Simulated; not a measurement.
# Pb5Ge25Li10, r2SCAN: a self-consistent calculation at fixed positions

Program: an electronic-structure code (development build), plane waves with its own PAW datasets. The cell is a slab in vacuum. It was generated, and needn't be a real material.

## Input

Lengths are in Å, energies in eV and positions fractional. Keys for the starting density, mixing and convergence are left out.

```yaml
crystal:
  lattice:
    - [7.802413, 0.0, 0.0]
    - [-0.168629, -6.408875, 0.0]
    - [0.0, 0.0, 32.4317564]
  atoms:
    - { symbol: Pb, position: [0.740041, 0.257452, 0.29630482] }
    - { symbol: Pb, position: [0.271402, 0.757561, 0.39751528] }
    - { symbol: Pb, position: [0.740371, 0.25483, 0.49353582] }
    - { symbol: Pb, position: [0.261594, 0.743866, 0.5993703] }
    - { symbol: Pb, position: [0.775737, 0.229711, 0.69845649] }
    - { symbol: Ge, position: [0.273303, 0.253169, 0.29706117] }
    - { symbol: Ge, position: [0.763563, 0.756112, 0.39769334] }
    - { symbol: Ge, position: [0.272886, 0.289493, 0.50423926] }
    - { symbol: Ge, position: [0.794972, 0.746538, 0.59819591] }
    - { symbol: Ge, position: [0.269462, 0.238171, 0.69525924] }
    - { symbol: Ge, position: [0.389285, 0.984594, 0.26579312] }
    - { symbol: Ge, position: [0.895005, 0.554881, 0.35972499] }
    - { symbol: Ge, position: [0.447142, 0.063205, 0.46209049] }
    - { symbol: Ge, position: [0.944719, 0.535437, 0.5523165] }
    - { symbol: Ge, position: [0.466231, 0.048368, 0.6583151] }
    - { symbol: Ge, position: [0.099189, 0.464049, 0.2620888] }
    - { symbol: Ge, position: [0.582246, 0.938359, 0.36170296] }
    - { symbol: Ge, position: [0.090173, 0.441463, 0.45110062] }
    - { symbol: Ge, position: [0.593314, 0.936951, 0.55486965] }
    - { symbol: Ge, position: [0.148537, 0.441467, 0.65904822] }
    - { symbol: Ge, position: [0.420429, 0.477684, 0.33662504] }
    - { symbol: Ge, position: [0.920735, 0.938577, 0.44310903] }
    - { symbol: Ge, position: [0.438667, 0.437812, 0.53561027] }
    - { symbol: Ge, position: [0.93203, 0.938157, 0.6344797] }
    - { symbol: Ge, position: [0.427397, 0.421466, 0.7379112] }
    - { symbol: Ge, position: [0.086674, 0.050754, 0.33699818] }
    - { symbol: Ge, position: [0.595184, 0.550409, 0.43790518] }
    - { symbol: Ge, position: [0.122992, 0.073325, 0.53759443] }
    - { symbol: Ge, position: [0.612984, 0.525318, 0.63132657] }
    - { symbol: Ge, position: [0.147165, 0.071046, 0.73612136] }
    - { symbol: Li, position: [0.997762, 0.752116, 0.30092961] }
    - { symbol: Li, position: [0.532873, 0.259673, 0.39625419] }
    - { symbol: Li, position: [0.025432, 0.749249, 0.49748633] }
    - { symbol: Li, position: [0.484828, 0.223777, 0.59136478] }
    - { symbol: Li, position: [0.004712, 0.726528, 0.7028382] }
    - { symbol: Li, position: [0.477937, 0.761152, 0.29748153] }
    - { symbol: Li, position: [0.988195, 0.22241, 0.39665055] }
    - { symbol: Li, position: [0.505824, 0.725984, 0.49694751] }
    - { symbol: Li, position: [0.052674, 0.249652, 0.59518678] }
    - { symbol: Li, position: [0.532457, 0.764054, 0.69119183] }
kpoints:
  mp_grid: { grid: [3, 3, 1], shift: [0.0, 0.0, 0.0] }
magnetization:
  spin_polarized: false
scf:
  occupations: { method: fermi_dirac }
  lower_state_search: "off"
hamiltonian:
  pseudopotentials: { kind: paw }
  xc: r2scan
efield:
  axis: 3
  dipole_correction: true
basis:
  ecutwfc: 500
```

## Result

- Free energy: -169195.9817 eV per cell, -4229.8995 eV per atom (its zero depends on the PAW datasets)
- Energy extrapolated to zero smearing: -169195.6440 eV per cell
- Valence electrons: 450
- k-points at the start of the run: 5
- Spin: not polarised

Electrons near each atom are the smooth valence density's integral over a sphere (radii in Å: Pb 1.40, Ge 1.40, Li 1.40). The spheres may overlap, only waves up to 11 Å⁻¹ are summed, and the values aren't ionic charges.

| Atom | Electrons |
|---|---|
| Pb 1 | 11.91 |
| Pb 2 | 11.96 |
| Pb 3 | 12.05 |
| Pb 4 | 12.00 |
| Pb 5 | 11.91 |
| Ge 6 | 13.64 |
| Ge 7 | 13.93 |
| Ge 8 | 14.12 |
| Ge 9 | 13.74 |
| Ge 10 | 14.42 |
| Ge 11 | 12.96 |
| Ge 12 | 13.12 |
| Ge 13 | 12.84 |
| Ge 14 | 12.86 |
| Ge 15 | 12.97 |
| Ge 16 | 12.77 |
| Ge 17 | 13.02 |
| Ge 18 | 12.77 |
| Ge 19 | 12.81 |
| Ge 20 | 13.24 |
| Ge 21 | 13.02 |
| Ge 22 | 12.98 |
| Ge 23 | 13.56 |
| Ge 24 | 13.30 |
| Ge 25 | 12.82 |
| Ge 26 | 12.89 |
| Ge 27 | 13.00 |
| Ge 28 | 13.12 |
| Ge 29 | 12.88 |
| Ge 30 | 13.22 |
| Li 31 | 2.91 |
| Li 32 | 3.02 |
| Li 33 | 3.07 |
| Li 34 | 3.14 |
| Li 35 | 2.57 |
| Li 36 | 3.54 |
| Li 37 | 3.06 |
| Li 38 | 3.16 |
| Li 39 | 3.07 |
| Li 40 | 2.86 |

Long-wave Fourier components of the smooth valence density, as its integral over the cell times exp(-iG·r), in electrons:

| h k l | d, Å | Re | Im |
|---|---|---|---|
| 0 0 1 | 32.432 | -287 | -4.78 |
| 0 0 2 | 16.216 | 3.89 | 2.13 |
| 0 0 3 | 10.811 | 87.4 | 4.12 |
| 0 0 4 | 8.108 | 1.59 | -4.49 |
| 1 0 0 | 7.800 | -12.4 | -31.7 |
| 1 0 1 | 7.583 | 10.5 | -1.72 |
| 1 0 -1 | 7.583 | 2.81 | 1.53 |
| 1 0 2 | 7.029 | -4.79 | 34.1 |
| 1 0 -2 | 7.029 | 8.85 | 37.8 |
| 0 0 5 | 6.486 | -51.0 | -1.36 |
| 0 1 0 | 6.409 | -3.21 | -33.9 |
| 1 0 3 | 6.325 | 6.72 | -0.76 |
| 1 0 -3 | 6.325 | -9.01 | -8.54 |
| 0 1 1 | 6.287 | 18.0 | 5.30 |

This state isn't known to be the ground state.
